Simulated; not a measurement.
# Ru3B2As, PBE: a self-consistent calculation at fixed positions

Program: an electronic-structure code (development build), plane waves with its own PAW datasets. The cell is a crystal's, with a point defect. It was generated, and needn't be a real material.

## Input

Lengths are in Å, energies in eV and positions fractional. Keys for the starting density, mixing and convergence are left out.

```yaml
crystal:
  lattice:
    - [2.590492, 4.43071, -0.037724]
    - [-2.651102, 4.465703, -0.037556]
    - [-9.3e-05, -0.02399, 2.881972]
  atoms:
    - { symbol: Ru, position: [0.992001, 0.009479, 0.007122] }
    - { symbol: B, position: [0.328789, 0.336634, 0.996654] }
    - { symbol: B, position: [0.66794, 0.672327, 0.987326] }
    - { symbol: Ru, position: [0.497862, 0.498428, 0.51028] }
    - { symbol: Ru, position: [0.508397, 0.001592, 0.507784] }
    - { symbol: As, position: [0.99359, 0.502854, 0.508385] }
kpoints:
  mp_grid: { grid: [4, 4, 6], shift: [0.0, 0.5, 0.5] }
magnetization:
  spin_polarized: false
scf:
  occupations: { method: fermi_dirac }
  lower_state_search: "off"
hamiltonian:
  pseudopotentials: { kind: paw }
  xc: pbe
basis:
  ecutwfc: 420
```

## Result

- Free energy: -22799.4471 eV per cell, -3799.9078 eV per atom (its zero depends on the PAW datasets)
- Energy extrapolated to zero smearing: -22799.3671 eV per cell
- Valence electrons: 69
- k-points at the start of the run: 48
- Spin: not polarised

Electrons near each atom are the smooth valence density's integral over a sphere (radii in Å: Ru 1.40, B 1.15, As 1.40). The spheres may overlap, only waves up to 11 Å⁻¹ are summed, and the values aren't ionic charges.

| Atom | Electrons |
|---|---|
| Ru 1 | 14.90 |
| B 2 | 3.55 |
| B 3 | 3.56 |
| Ru 4 | 15.93 |
| Ru 5 | 15.90 |
| As 6 | 14.95 |

Long-wave Fourier components of the smooth valence density, as its integral over the cell times exp(-iG·r), in electrons:

| h k l | d, Å | Re | Im |
|---|---|---|---|
| 0 1 0 | 4.543 | -1.72 | -0.72 |
| 1 0 0 | 4.489 | -2.46 | 1.61 |
| 1 1 0 | 4.447 | -1.79 | 0.74 |
| 0 0 1 | 2.882 | -16.4 | 1.32 |
| 1 -1 0 | 2.621 | 1.46 | 0.88 |
| 1 2 0 | 2.596 | 2.87 | -0.32 |
| 2 1 0 | 2.566 | 1.31 | -1.50 |
| 0 1 -1 | 2.443 | 15.4 | 0.55 |
| 1 1 -1 | 2.437 | 15.3 | 0.21 |
| 1 0 -1 | 2.435 | 13.7 | 0.57 |
| 0 1 1 | 2.424 | 15.2 | -1.40 |
| 1 0 1 | 2.416 | 13.4 | -1.10 |
| 1 1 1 | 2.400 | 15.1 | -1.24 |
| 0 2 0 | 2.271 | 28.2 | -1.07 |

This state isn't known to be the ground state.
